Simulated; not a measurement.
# IrGa2Li, r2SCAN: a self-consistent calculation at fixed positions

Program: an electronic-structure code (development build), plane waves with its own PAW datasets. The cell is a known structure type with other elements put in, then strained and with its atoms displaced. It was generated, and needn't be a real material.

## Input

Lengths are in Å, energies in eV and positions fractional. Keys for the starting density, mixing and convergence are left out.

```yaml
crystal:
  lattice:
    - [0.001765, 2.968354, 2.970461]
    - [2.972915, -0.000771, 2.972997]
    - [2.971863, 2.969837, 0.000282]
  atoms:
    - { symbol: Ir, position: [0.997334, 0.043698, 0.964065] }
    - { symbol: Ga, position: [0.353641, 0.166684, 0.200767] }
    - { symbol: Ga, position: [0.819645, 0.690588, 0.796956] }
    - { symbol: Li, position: [0.478792, 0.469642, 0.551651] }
kpoints:
  mp_grid: { grid: [5, 5, 5], shift: [0.0, 0.0, 0.0] }
magnetization:
  spin_polarized: false
scf:
  occupations: { method: fermi_dirac }
  lower_state_search: "off"
hamiltonian:
  pseudopotentials: { kind: paw }
  xc: r2scan
basis:
  ecutwfc: 500
```

## Result

- Free energy: -19734.8953 eV per cell, -4933.7238 eV per atom (its zero depends on the PAW datasets)
- Energy extrapolated to zero smearing: -19734.8704 eV per cell
- Valence electrons: 46
- k-points at the start of the run: 63
- Spin: not polarised

Electrons near each atom are the smooth valence density's integral over a sphere (radii in Å: Ir 1.40, Ga 1.40, Li 1.40). The spheres may overlap, only waves up to 11 Å⁻¹ are summed, and the values aren't ionic charges.

| Atom | Electrons |
|---|---|
| Ir 1 | 16.45 |
| Ga 2 | 12.72 |
| Ga 3 | 12.72 |
| Li 4 | 3.39 |

Long-wave Fourier components of the smooth valence density, as its integral over the cell times exp(-iG·r), in electrons:

| h k l | d, Å | Re | Im |
|---|---|---|---|
| 0 1 0 | 3.432 | 10.2 | -2.91 |
| 1 1 1 | 3.431 | 4.09 | 0.11 |
| 0 0 1 | 3.430 | 14.9 | 3.27 |
| 1 0 0 | 3.428 | 7.53 | 1.03 |
| 1 1 0 | 2.972 | -6.61 | -0.19 |
| 0 1 1 | 2.971 | -3.30 | -8.21 |
| 1 0 1 | 2.970 | -3.76 | 11.2 |
| 1 2 1 | 2.102 | 20.0 | 3.22 |
| 0 1 -1 | 2.101 | 19.4 | 3.81 |
| 1 1 2 | 2.101 | 19.5 | -0.31 |
| 1 0 -1 | 2.100 | 18.6 | -7.51 |
| 1 -1 0 | 2.100 | 15.1 | -10.2 |
| 2 1 1 | 2.100 | 19.0 | -8.27 |
| 1 2 0 | 1.793 | 2.16 | -3.11 |

This state isn't known to be the ground state.
